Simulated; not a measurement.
# N2SiF5, r2SCAN: a self-consistent calculation at fixed positions

Program: an electronic-structure code (development build), plane waves with its own PAW datasets. The cell is a crystal's, with a point defect. It was generated, and needn't be a real material.

## Input

Lengths are in Å, energies in eV and positions fractional. Keys for the starting density, mixing and convergence are left out.

```yaml
crystal:
  lattice:
    - [2.812481, 5.089494, -0.076698]
    - [-2.999715, 5.197594, -0.024976]
    - [-0.042887, -0.048675, 4.733205]
  atoms:
    - { symbol: "N", position: [0.319234, 0.337442, 0.306649] }
    - { symbol: "N", position: [0.648893, 0.682751, 0.620738] }
    - { symbol: Si, position: [0.011342, 0.999208, 0.977893] }
    - { symbol: F, position: [0.183068, 0.739728, 0.776313] }
    - { symbol: F, position: [0.7107, 0.149056, 0.769337] }
    - { symbol: F, position: [0.843238, 0.317214, 0.220987] }
    - { symbol: F, position: [0.261951, 0.893012, 0.198364] }
    - { symbol: F, position: [0.832121, 0.86907, 0.20862] }
kpoints:
  mp_grid: { grid: [4, 4, 4], shift: [0.5, 0.5, 0.5] }
magnetization:
  spin_polarized: true
scf:
  occupations: { method: fermi_dirac }
hamiltonian:
  pseudopotentials: { kind: paw }
  xc: r2scan
total_charge: 1
basis:
  ecutwfc: 500
```

## Result

- Free energy: -5443.6590 eV per cell, -680.4574 eV per atom (its zero depends on the PAW datasets)
- Energy extrapolated to zero smearing: -5443.5650 eV per cell
- Valence electrons: 48
- k-points at the start of the run: 32
- Spin: collinear
- Total spin moment of the cell: about 0.9 μB

Electrons near each atom are the smooth valence density's integral over a sphere (radii in Å: N 1.02, Si 1.40, F 0.96). The spheres may overlap, only waves up to 11 Å⁻¹ are summed, and the values aren't ionic charges. The spin moments are the program's own, from other spheres that don't overlap.

| Atom | Electrons | Spin moment, μB |
|---|---|---|
| N 1 | 3.84 | -2.39 |
| N 2 | 3.83 | 2.29 |
| Si 3 | 5.61 | 0.00 |
| F 4 | 6.72 | -0.02 |
| F 5 | 6.64 | 0.09 |
| F 6 | 6.48 | 0.43 |
| F 7 | 6.76 | 0.05 |
| F 8 | 6.49 | 0.42 |

Long-wave Fourier components of the smooth valence density, as its integral over the cell times exp(-iG·r), in electrons:

| h k l | d, Å | Re | Im |
|---|---|---|---|
| 1 1 0 | 5.140 | 12.8 | 3.16 |
| 0 1 0 | 5.139 | 8.47 | 4.48 |
| 1 0 0 | 4.979 | 5.09 | 4.29 |
| 0 0 1 | 4.732 | 4.25 | -6.53 |
| 1 1 -1 | 3.518 | 12.1 | -3.98 |
| 0 1 1 | 3.492 | 1.46 | -1.38 |
| 1 0 -1 | 3.475 | 5.45 | 3.61 |
| 0 1 -1 | 3.471 | 8.58 | 2.52 |
| 1 1 1 | 3.446 | -1.38 | 6.11 |
| 1 0 1 | 3.386 | 3.19 | -5.25 |
| 1 2 0 | 3.001 | 4.49 | 4.18 |
| 2 1 0 | 2.905 | 1.49 | -1.92 |
| 1 -1 0 | 2.904 | -7.27 | -0.88 |
| 2 2 0 | 2.570 | -7.78 | -3.03 |

A later search on this cell and these settings reached a state 3.2 meV per atom lower, so the state above isn't the ground state.
